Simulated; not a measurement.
# CaTe, r2SCAN: a self-consistent calculation at fixed positions

Program: an electronic-structure code (development build), plane waves with its own PAW datasets. The cell is a known structure type with other elements put in, at an estimated volume. It was generated, and needn't be a real material.

## Input

Lengths are in Å, energies in eV and positions fractional. Keys for the starting density, mixing and convergence are left out.

```yaml
crystal:
  lattice:
    - [0.0, 3.080725, 3.080725]
    - [3.080725, 0.0, 3.080725]
    - [3.080725, 3.080725, 0.0]
  atoms:
    - { symbol: Ca, position: [0.0, 0.0, 0.0] }
    - { symbol: Te, position: [0.25, 0.25, 0.25] }
kpoints:
  mp_grid: { grid: [5, 5, 5], shift: [0.0, 0.0, 0.0] }
magnetization:
  spin_polarized: false
scf:
  occupations: { method: methfessel_paxton, width: 0.0107 }
  lower_state_search: "off"
hamiltonian:
  pseudopotentials: { kind: paw }
  xc: r2scan
basis:
  ecutwfc: 500
```

## Result

- Free energy: -8818.0906 eV per cell, -4409.0453 eV per atom (its zero depends on the PAW datasets)
- Energy extrapolated to zero smearing: -8818.0906 eV per cell
- Valence electrons: 26
- k-points at the start of the run: 10
- Spin: not polarised

Electrons near each atom are the smooth valence density's integral over a sphere (radii in Å: Ca 1.40, Te 1.40). The spheres may overlap, only waves up to 11 Å⁻¹ are summed, and the values aren't ionic charges.

| Atom | Electrons |
|---|---|
| Ca 1 | 8.83 |
| Te 2 | 14.55 |

Long-wave Fourier components of the smooth valence density, as the integral over the cell of the density times exp(-iG·r), in electrons:

| h k l | d, Å | Re | Im |
|---|---|---|---|
| 0 0 1 | 3.557 | 6.37 | -10.9 |
| 0 1 0 | 3.557 | 6.37 | -10.9 |
| 1 0 0 | 3.557 | 6.37 | -10.9 |
| 1 1 1 | 3.557 | 6.37 | 10.9 |
| 0 1 1 | 3.081 | -3.89 | 0.00 |
| 1 0 1 | 3.081 | -3.89 | 0.00 |
| 1 1 0 | 3.081 | -3.89 | 0.00 |
| 0 1 -1 | 2.178 | 10.7 | 0.00 |
| 1 0 -1 | 2.178 | 10.7 | 0.00 |
| 1 1 2 | 2.178 | 10.7 | 0.00 |
| 1 2 1 | 2.178 | 10.7 | 0.00 |
| 1 -1 0 | 2.178 | 10.7 | 0.00 |
| 2 1 1 | 2.178 | 10.7 | 0.00 |
| 0 1 2 | 1.858 | 3.19 | 5.30 |

This state isn't known to be the ground state.
